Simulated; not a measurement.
# FSn6Mn6, r2SCAN: a self-consistent calculation at fixed positions

Program: an electronic-structure code (development build), plane waves with its own PAW datasets. The cell is a known structure type with other elements put in, at an estimated volume. It was generated, and needn't be a real material.

## Input

Lengths are in Å, energies in eV and positions fractional. Keys for the starting density, mixing and convergence are left out.

```yaml
crystal:
  lattice:
    - [2.74161, 4.748608, 0.0]
    - [-2.74161, 4.748608, 0.0]
    - [0.0, 0.0, 8.946673]
  atoms:
    - { symbol: F, position: [0.0, 0.0, 0.0] }
    - { symbol: Sn, position: [0.3333, 0.3334, 0.5] }
    - { symbol: Sn, position: [0.6666, 0.6667, 0.5] }
    - { symbol: Sn, position: [0.3333, 0.3334, 0.0] }
    - { symbol: Sn, position: [0.6666, 0.6667, 0.0] }
    - { symbol: Sn, position: [0.0, 0.0, 0.6624] }
    - { symbol: Sn, position: [0.0, 0.0, 0.3376] }
    - { symbol: Mn, position: [0.5, 0.5, 0.7525] }
    - { symbol: Mn, position: [0.5, 0.0, 0.7525] }
    - { symbol: Mn, position: [0.0, 0.5, 0.7525] }
    - { symbol: Mn, position: [0.0, 0.5, 0.2475] }
    - { symbol: Mn, position: [0.5, 0.0, 0.2475] }
    - { symbol: Mn, position: [0.5, 0.5, 0.2475] }
kpoints:
  mp_grid: { grid: [4, 4, 2], shift: [0.0, 0.0, 0.0] }
magnetization:
  spin_polarized: false
scf:
  occupations: { method: fermi_dirac }
  lower_state_search: "off"
hamiltonian:
  pseudopotentials: { kind: paw }
  xc: r2scan
basis:
  ecutwfc: 500
```

## Result

- Free energy: -60456.7176 eV per cell, -4650.5167 eV per atom (its zero depends on the PAW datasets)
- Energy extrapolated to zero smearing: -60456.3914 eV per cell
- Valence electrons: 181
- k-points at the start of the run: 14
- Spin: not polarised

Electrons near each atom are the smooth valence density's integral over a sphere (radii in Å: F 0.96, Sn 1.40, Mn 1.40). The spheres may overlap, only waves up to 11 Å⁻¹ are summed, and the values aren't ionic charges.

| Atom | Electrons |
|---|---|
| F 1 | 6.64 |
| Sn 2 | 12.36 |
| Sn 3 | 12.36 |
| Sn 4 | 12.32 |
| Sn 5 | 12.32 |
| Sn 6 | 12.27 |
| Sn 7 | 12.27 |
| Mn 8 | 14.47 |
| Mn 9 | 14.47 |
| Mn 10 | 14.47 |
| Mn 11 | 14.47 |
| Mn 12 | 14.47 |
| Mn 13 | 14.47 |

Long-wave Fourier components of the smooth valence density, as its integral over the cell times exp(-iG·r), in electrons:

| h k l | d, Å | Re | Im |
|---|---|---|---|
| 0 0 1 | 8.947 | -5.29 | 0.00 |
| 1 1 0 | 4.749 | -18.9 | 0.00 |
| 0 1 0 | 4.749 | -18.9 | 0.01 |
| 1 0 0 | 4.749 | -18.9 | -0.01 |
| 0 0 2 | 4.473 | -36.0 | 0.00 |
| 1 1 1 | 4.194 | -4.75 | 0.00 |
| 1 1 -1 | 4.194 | -4.75 | 0.00 |
| 0 1 1 | 4.194 | -4.75 | 0.00 |
| 0 1 -1 | 4.194 | -4.75 | 0.00 |
| 1 0 1 | 4.194 | -4.75 | 0.00 |
| 1 0 -1 | 4.194 | -4.75 | 0.00 |
| 1 1 2 | 3.256 | 2.46 | 0.00 |
| 1 1 -2 | 3.256 | 2.46 | 0.00 |
| 0 1 2 | 3.256 | 2.45 | 0.01 |

This state isn't known to be the ground state.
